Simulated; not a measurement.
# Co2Br6V2, a composed functional: a self-consistent calculation at fixed positions

Program: an electronic-structure code (development build), plane waves with its own PAW datasets. The cell is a known structure type with other elements put in, at an estimated volume. It was generated, and needn't be a real material.

## Input

Lengths are in Å, energies in eV and positions fractional. Keys for the starting density, mixing and convergence are left out.

```yaml
crystal:
  lattice:
    - [4.198485, 0.0, 0.0]
    - [2.099243, -12.118982, 0.0]
    - [0.0, 0.0, -4.11562]
  atoms:
    - { symbol: Co, position: [0.205, 0.59, 0.75] }
    - { symbol: Co, position: [0.795, 0.41, 0.25] }
    - { symbol: Br, position: [0.653, 0.694, 0.75] }
    - { symbol: Br, position: [0.347, 0.306, 0.25] }
    - { symbol: V, position: [0.928, 0.144, 0.75] }
    - { symbol: V, position: [0.072, 0.856, 0.25] }
    - { symbol: Br, position: [0.326, 0.348, 0.75] }
    - { symbol: Br, position: [0.674, 0.652, 0.25] }
    - { symbol: Br, position: [0.525, 0.95, 0.75] }
    - { symbol: Br, position: [0.475, 0.05, 0.25] }
kpoints:
  mp_grid: { grid: [4, 2, 5], shift: [0.0, 0.0, 0.0] }
magnetization:
  spin_polarized: false
scf:
  occupations: { method: cold, width: 0.0586 }
  lower_state_search: "off"
hamiltonian:
  pseudopotentials: { kind: paw }
  xc:
    exchange: { pbe: { weight: 1.0, kappa: 0.547, mu: 0.2065 } }
    correlation: { pbe: { weight: 1.0, beta: 0.0892 } }
basis:
  ecutwfc: 420
```

## Result

- Free energy: -32600.3483 eV per cell, -3260.0348 eV per atom (its zero depends on the PAW datasets)
- Energy extrapolated to zero smearing: -32600.3439 eV per cell
- Valence electrons: 102
- k-points at the start of the run: 18
- Spin: not polarised

Electrons near each atom are the smooth valence density's integral over a sphere (radii in Å: Co 1.39, Br 1.40, V 1.40). The spheres may overlap, only waves up to 11 Å⁻¹ are summed, and the values aren't ionic charges.

| Atom | Electrons |
|---|---|
| Co 1 | 16.28 |
| Co 2 | 16.28 |
| Br 3 | 6.84 |
| Br 4 | 6.84 |
| V 5 | 11.52 |
| V 6 | 11.52 |
| Br 7 | 6.71 |
| Br 8 | 6.71 |
| Br 9 | 6.28 |
| Br 10 | 6.28 |

Long-wave Fourier components of the smooth valence density, as its integral over the cell times exp(-iG·r), in electrons:

| h k l | d, Å | Re | Im |
|---|---|---|---|
| 0 1 0 | 12.119 | -12.2 | 0.00 |
| 0 2 0 | 6.059 | 4.87 | 0.00 |
| 1 0 0 | 4.137 | 8.68 | 0.00 |
| 1 1 0 | 4.137 | 8.68 | 0.00 |
| 0 3 0 | 4.040 | 5.84 | 0.00 |
| 0 1 1 | 3.897 | -3.42 | 0.00 |
| 0 1 -1 | 3.897 | 3.42 | 0.00 |
| 1 2 0 | 3.725 | -8.92 | 0.00 |
| 1 -1 0 | 3.725 | -8.92 | 0.00 |
| 0 2 1 | 3.405 | 35.5 | 0.00 |
| 0 2 -1 | 3.405 | -35.5 | 0.00 |
| 1 3 0 | 3.174 | 5.69 | 0.00 |
| 1 -2 0 | 3.174 | 5.69 | 0.00 |
| 0 4 0 | 3.030 | -32.8 | 0.00 |

This state isn't known to be the ground state.
